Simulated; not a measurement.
# Sn4La4, PBE: a self-consistent calculation at fixed positions

Program: an electronic-structure code (development build), plane waves with its own PAW datasets. The cell is a known structure type with other elements put in, then strained and with its atoms displaced. It was generated, and needn't be a real material.

## Input

Lengths are in Å, energies in eV and positions fractional. Keys for the starting density, mixing and convergence are left out.

```yaml
crystal:
  lattice:
    - [4.985147, -0.115911, -0.103825]
    - [2.667571, -7.46638, 0.159621]
    - [0.153609, 0.207293, -7.354642]
  atoms:
    - { symbol: Sn, position: [0.419152, 0.227292, 0.42721] }
    - { symbol: Sn, position: [0.60291, 0.762149, 0.94711] }
    - { symbol: Sn, position: [0.596423, 0.799285, 0.568108] }
    - { symbol: Sn, position: [0.461687, 0.222736, 0.028655] }
    - { symbol: La, position: [0.074048, 0.911818, 0.276637] }
    - { symbol: La, position: [0.980555, 0.088839, 0.75741] }
    - { symbol: La, position: [0.247243, 0.546141, 0.753065] }
    - { symbol: La, position: [0.778413, 0.436761, 0.264835] }
kpoints:
  mp_grid: { grid: [4, 3, 3], shift: [0.5, 0.5, 0.0] }
magnetization:
  spin_polarized: false
scf:
  occupations: { method: fermi_dirac }
  lower_state_search: "off"
hamiltonian:
  pseudopotentials: { kind: paw }
  xc: pbe
basis:
  ecutwfc: 420
```

## Result

- Free energy: -49102.5980 eV per cell, -6137.8247 eV per atom (its zero depends on the PAW datasets)
- Energy extrapolated to zero smearing: -49102.4845 eV per cell
- Valence electrons: 100
- k-points at the start of the run: 18
- Spin: not polarised

Electrons near each atom are the smooth valence density's integral over a sphere (radii in Å: Sn 1.40, La 1.40). The spheres may overlap, only waves up to 11 Å⁻¹ are summed, and the values aren't ionic charges.

| Atom | Electrons |
|---|---|
| Sn 1 | 12.33 |
| Sn 2 | 12.30 |
| Sn 3 | 12.32 |
| Sn 4 | 12.33 |
| La 5 | 8.14 |
| La 6 | 8.18 |
| La 7 | 8.19 |
| La 8 | 8.19 |

Long-wave Fourier components of the smooth valence density, as the integral over the cell of the density times exp(-iG·r), in electrons:

| h k l | d, Å | Re | Im |
|---|---|---|---|
| 0 1 0 | 7.393 | 7.08 | -1.29 |
| 0 0 1 | 7.340 | -0.20 | 1.69 |
| 0 1 -1 | 5.367 | 10.5 | -1.07 |
| 0 1 1 | 5.064 | -14.5 | -0.15 |
| 1 1 0 | 4.788 | -10.4 | 1.47 |
| 1 0 0 | 4.649 | -23.5 | 2.52 |
| 1 1 1 | 4.054 | 3.38 | -1.45 |
| 1 0 1 | 4.037 | -0.99 | 1.69 |
| 1 1 -1 | 3.969 | -0.07 | 2.98 |
| 1 0 -1 | 3.827 | -3.67 | 3.04 |
| 0 2 0 | 3.696 | -22.6 | 1.98 |
| 0 0 2 | 3.670 | 7.95 | 6.37 |
| 1 2 0 | 3.591 | 25.5 | -5.17 |
| 1 -1 0 | 3.420 | 13.6 | -1.75 |

This state isn't known to be the ground state.
